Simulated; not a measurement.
# N2Sb2Cr6, a composed functional +U: a self-consistent calculation at fixed positions

Program: an electronic-structure code (development build), plane waves with its own PAW datasets. The cell is a known structure type with other elements put in, at an estimated volume. It was generated, and needn't be a real material.

## Input

Lengths are in Å, energies in eV and positions fractional. Keys for the starting density, mixing and convergence are left out.

```yaml
crystal:
  lattice:
    - [0.0, 5.584156, 0.0]
    - [5.584156, 0.0, 0.0]
    - [2.792078, 2.792078, -4.20166]
  atoms:
    - { symbol: "N", position: [0.0, 0.0, 0.0] }
    - { symbol: "N", position: [0.5, 0.5, 0.0] }
    - { symbol: Sb, position: [0.75, 0.25, 0.5] }
    - { symbol: Sb, position: [0.25, 0.75, 0.5] }
    - { symbol: Cr, position: [0.685, 0.185, 0.0] }
    - { symbol: Cr, position: [0.185, 0.315, 0.0] }
    - { symbol: Cr, position: [0.315, 0.815, 0.0] }
    - { symbol: Cr, position: [0.815, 0.685, 0.0] }
    - { symbol: Cr, position: [0.25, 0.25, 0.5] }
    - { symbol: Cr, position: [0.75, 0.75, 0.5] }
kpoints:
  mp_grid: { grid: [4, 4, 4], shift: [0.0, 0.0, 0.5] }
magnetization:
  spin_polarized: false
scf:
  occupations: { method: fermi_dirac }
  lower_state_search: "off"
hamiltonian:
  pseudopotentials: { kind: paw }
  xc: { exchange: pbe, correlation: none }
  hubbard:
    projectors: all-electron-ortho-atomic
    sites: [{ species: Cr, l: d, u_eff: 3.7 }]
basis:
  ecutwfc: 420
```

## Result

- Free energy: -33633.4262 eV per cell, -3363.3426 eV per atom (its zero depends on the PAW datasets)
- Energy extrapolated to zero smearing: -33633.2375 eV per cell
- Valence electrons: 124
- k-points at the start of the run: 11
- Spin: not polarised

Electrons near each atom are the smooth valence density's integral over a sphere (radii in Å: N 1.02, Sb 1.40, Cr 1.40). The spheres may overlap, only waves up to 11 Å⁻¹ are summed, and the values aren't ionic charges.

| Atom | Electrons |
|---|---|
| N 1 | 5.02 |
| N 2 | 5.02 |
| Sb 3 | 13.50 |
| Sb 4 | 13.50 |
| Cr 5 | 13.76 |
| Cr 6 | 13.76 |
| Cr 7 | 13.76 |
| Cr 8 | 13.76 |
| Cr 9 | 13.53 |
| Cr 10 | 13.53 |

Eigenvalues of the Hubbard occupation matrices (for one spin):

- Cr 5 3d: 0.36 0.49 0.51 0.63 0.66
- Cr 6 3d: 0.36 0.49 0.51 0.63 0.66
- Cr 7 3d: 0.36 0.49 0.51 0.63 0.66
- Cr 8 3d: 0.36 0.49 0.51 0.63 0.66
- Cr 9 3d: 0.23 0.44 0.52 0.52 0.91
- Cr 10 3d: 0.23 0.44 0.52 0.52 0.91

Long-wave Fourier components of the smooth valence density, as its integral over the cell times exp(-iG·r), in electrons:

| h k l | d, Å | Re | Im |
|---|---|---|---|
| 0 0 1 | 4.202 | 8.24 | 0.00 |
| 1 1 1 | 3.949 | 1.17 | 0.00 |
| 1 -1 0 | 3.949 | 1.17 | 0.00 |
| 1 1 0 | 2.877 | -0.52 | 0.00 |
| 1 1 2 | 2.877 | -0.52 | 0.00 |
| 1 -1 1 | 2.877 | -0.52 | 0.00 |
| 1 -1 -1 | 2.877 | -0.52 | 0.00 |
| 0 2 1 | 2.792 | 16.4 | 0.00 |
| 2 0 1 | 2.792 | 16.4 | 0.00 |
| 1 2 1 | 2.394 | 21.2 | 0.00 |
| 1 2 2 | 2.394 | 21.2 | 0.00 |
| 1 -2 0 | 2.394 | -21.2 | 0.00 |
| 1 -2 -1 | 2.394 | -21.2 | 0.00 |
| 2 1 1 | 2.394 | -21.2 | 0.00 |

A later search on this cell and these settings reached a state 65 meV per atom lower, so the state above isn't the ground state.
